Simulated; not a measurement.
# PN, PBE: a self-consistent calculation at fixed positions

Program: an electronic-structure code (development build), plane waves with its own PAW datasets. The cell is a known structure type with other elements put in, at an estimated volume. It was generated, and needn't be a real material.

## Input

Lengths are in Å, energies in eV and positions fractional. Keys for the starting density, mixing and convergence are left out.

```yaml
crystal:
  lattice:
    - [0.0, 1.973829, 1.973829]
    - [1.973829, 0.0, 1.973829]
    - [1.973829, 1.973829, 0.0]
  atoms:
    - { symbol: P, position: [0.5, 0.5, 0.5] }
    - { symbol: "N", position: [0.0, 0.0, 0.0] }
kpoints:
  mp_grid: { grid: [8, 8, 8], shift: [0.0, 0.0, 0.0] }
magnetization:
  spin_polarized: false
scf:
  occupations: { method: fermi_dirac }
  lower_state_search: "off"
hamiltonian:
  pseudopotentials: { kind: paw }
  xc: pbe
basis:
  ecutwfc: 420
```

## Result

- Free energy: -1136.2005 eV per cell, -568.1003 eV per atom (its zero depends on the PAW datasets)
- Energy extrapolated to zero smearing: -1136.1925 eV per cell
- Valence electrons: 10
- k-points at the start of the run: 29
- Spin: not polarised

Electrons near each atom are the smooth valence density's integral over a sphere (radii in Å: P 1.39, N 1.02). The spheres may overlap, only waves up to 11 Å⁻¹ are summed, and the values aren't ionic charges.

| Atom | Electrons |
|---|---|
| P 1 | 5.90 |
| N 2 | 5.22 |

Long-wave Fourier components of the smooth valence density, as its integral over the cell times exp(-iG·r), in electrons:

| h k l | d, Å | Re | Im |
|---|---|---|---|
| 0 1 0 | 2.279 | 1.77 | 0.00 |
| 1 0 0 | 2.279 | 1.77 | 0.00 |
| 0 0 1 | 2.279 | 1.77 | 0.00 |
| 1 1 1 | 2.279 | 1.77 | 0.00 |
| 1 1 0 | 1.974 | 2.41 | 0.00 |
| 0 1 1 | 1.974 | 2.41 | 0.00 |
| 1 0 1 | 1.974 | 2.41 | 0.00 |
| 1 -1 0 | 1.396 | 0.60 | 0.00 |
| 0 1 -1 | 1.396 | 0.60 | 0.00 |
| 1 0 -1 | 1.396 | 0.60 | 0.00 |
| 1 2 1 | 1.396 | 0.60 | 0.00 |
| 2 1 1 | 1.396 | 0.60 | 0.00 |
| 1 1 2 | 1.396 | 0.60 | 0.00 |
| 1 -1 1 | 1.190 | 0.64 | 0.00 |

This state isn't known to be the ground state.
